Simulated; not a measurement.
# CsHgNb3, r2SCAN: a self-consistent calculation at fixed positions

Program: an electronic-structure code (development build), plane waves with its own PAW datasets. The cell is a known structure type with other elements put in, at an estimated volume. It was generated, and needn't be a real material.

## Input

Lengths are in Å, energies in eV and positions fractional. Keys for the starting density, mixing and convergence are left out.

```yaml
crystal:
  lattice:
    - [4.846883, 0.0, 0.0]
    - [0.0, 4.846883, 0.0]
    - [0.0, 0.0, 4.846883]
  atoms:
    - { symbol: Cs, position: [0.0, 0.0, 0.0] }
    - { symbol: Hg, position: [0.5, 0.5, 0.5] }
    - { symbol: Nb, position: [0.0, 0.5, 0.5] }
    - { symbol: Nb, position: [0.5, 0.0, 0.5] }
    - { symbol: Nb, position: [0.5, 0.5, 0.0] }
kpoints:
  mp_grid: { grid: [4, 4, 4], shift: [0.0, 0.0, 0.0] }
magnetization:
  spin_polarized: false
scf:
  occupations: { method: tetrahedron }
  lower_state_search: "off"
hamiltonian:
  pseudopotentials: { kind: paw }
  xc: r2scan
basis:
  ecutwfc: 500
```

## Result

- Free energy: -33191.4741 eV per cell, -6638.2948 eV per atom (its zero depends on the PAW datasets)
- Valence electrons: 68
- k-points at the start of the run: 10
- Spin: not polarised

Electrons near each atom are the smooth valence density's integral over a sphere (radii in Å: Cs 1.40, Hg 1.40, Nb 1.40). The spheres may overlap, only waves up to 11 Å⁻¹ are summed, and the values aren't ionic charges.

| Atom | Electrons |
|---|---|
| Cs 1 | 6.77 |
| Hg 2 | 19.82 |
| Nb 3 | 11.45 |
| Nb 4 | 11.45 |
| Nb 5 | 11.45 |

Long-wave Fourier components of the smooth valence density, as its integral over the cell times exp(-iG·r), in electrons:

| h k l | d, Å | Re | Im |
|---|---|---|---|
| 0 0 1 | 4.847 | -20.6 | 0.00 |
| 0 1 0 | 4.847 | -20.6 | 0.00 |
| 1 0 0 | 4.847 | -20.6 | 0.00 |
| 0 1 1 | 3.427 | 9.79 | 0.00 |
| 0 1 -1 | 3.427 | 9.79 | 0.00 |
| 1 0 1 | 3.427 | 9.79 | 0.00 |
| 1 0 -1 | 3.427 | 9.79 | 0.00 |
| 1 1 0 | 3.427 | 9.79 | 0.00 |
| 1 -1 0 | 3.427 | 9.79 | 0.00 |
| 1 1 1 | 2.798 | 9.41 | 0.00 |
| 1 1 -1 | 2.798 | 9.41 | 0.00 |
| 1 -1 1 | 2.798 | 9.41 | 0.00 |
| 1 -1 -1 | 2.798 | 9.41 | 0.00 |
| 0 0 2 | 2.423 | 27.1 | 0.00 |

This state isn't known to be the ground state.
